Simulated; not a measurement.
# HgIr2Cl2, ωPBEh: a self-consistent calculation at fixed positions

Program: an electronic-structure code (development build), plane waves with its own PAW datasets. The cell is a known structure type with other elements put in, at an estimated volume. It was generated, and needn't be a real material.

## Input

Lengths are in Å, energies in eV and positions fractional. Keys for the starting density, mixing and convergence are left out.

```yaml
crystal:
  lattice:
    - [4.198736, 4.198736, 0.0]
    - [4.198736, -4.198736, 0.0]
    - [0.0, 0.0, -4.198736]
  atoms:
    - { symbol: Hg, position: [0.0, 0.0, 0.0] }
    - { symbol: Ir, position: [0.25, 0.75, 0.0] }
    - { symbol: Ir, position: [0.75, 0.25, 0.0] }
    - { symbol: Cl, position: [0.25, 0.25, 0.5] }
    - { symbol: Cl, position: [0.75, 0.75, 0.5] }
kpoints:
  mp_grid: { grid: [2, 2, 3], shift: [0, 0, 0] }
magnetization:
  spin_polarized: false
scf:
  occupations: { method: fermi_dirac }
hamiltonian:
  pseudopotentials: { kind: paw }
  xc: wpbeh
basis:
  ecutwfc: 420
```

## Result

The hybrid ran on the mesh above. Its free energy and density were then corrected to a 3×3×4 mesh, by adding the change that a PBE run showed between the two meshes.

- Free energy: -39803.0906 eV per cell, -7960.6181 eV per atom (its zero depends on the PAW datasets)
- Valence electrons: 68
- k-points at the start of the run: 6
- Spin: not polarised

Electrons near each atom are the smooth valence density's integral over a sphere (radii in Å: Hg 1.40, Ir 1.40, Cl 1.28). The spheres may overlap, only waves up to 11 Å⁻¹ are summed, and the values aren't ionic charges.

| Atom | Electrons |
|---|---|
| Hg 1 | 19.73 |
| Ir 2 | 15.95 |
| Ir 3 | 15.95 |
| Cl 4 | 6.09 |
| Cl 5 | 6.09 |

Long-wave Fourier components of the smooth valence density, as its integral over the cell times exp(-iG·r), in electrons:

| h k l | d, Å | Re | Im |
|---|---|---|---|
| 0 1 0 | 5.938 | 17.5 | 0.00 |
| 1 0 0 | 5.938 | 17.5 | 0.00 |
| 0 0 1 | 4.199 | 30.7 | 0.00 |
| 1 1 0 | 4.199 | 30.7 | 0.00 |
| 1 -1 0 | 4.199 | 0.07 | 0.00 |
| 0 1 1 | 3.428 | 13.9 | 0.00 |
| 0 1 -1 | 3.428 | 13.9 | 0.00 |
| 1 0 1 | 3.428 | 13.9 | 0.00 |
| 1 0 -1 | 3.428 | 13.9 | 0.00 |
| 0 2 0 | 2.969 | -14.2 | 0.00 |
| 1 1 1 | 2.969 | 39.0 | 0.00 |
| 1 1 -1 | 2.969 | 39.0 | 0.00 |
| 1 -1 1 | 2.969 | -14.4 | 0.00 |
| 1 -1 -1 | 2.969 | -14.4 | 0.00 |

This state isn't known to be the ground state.
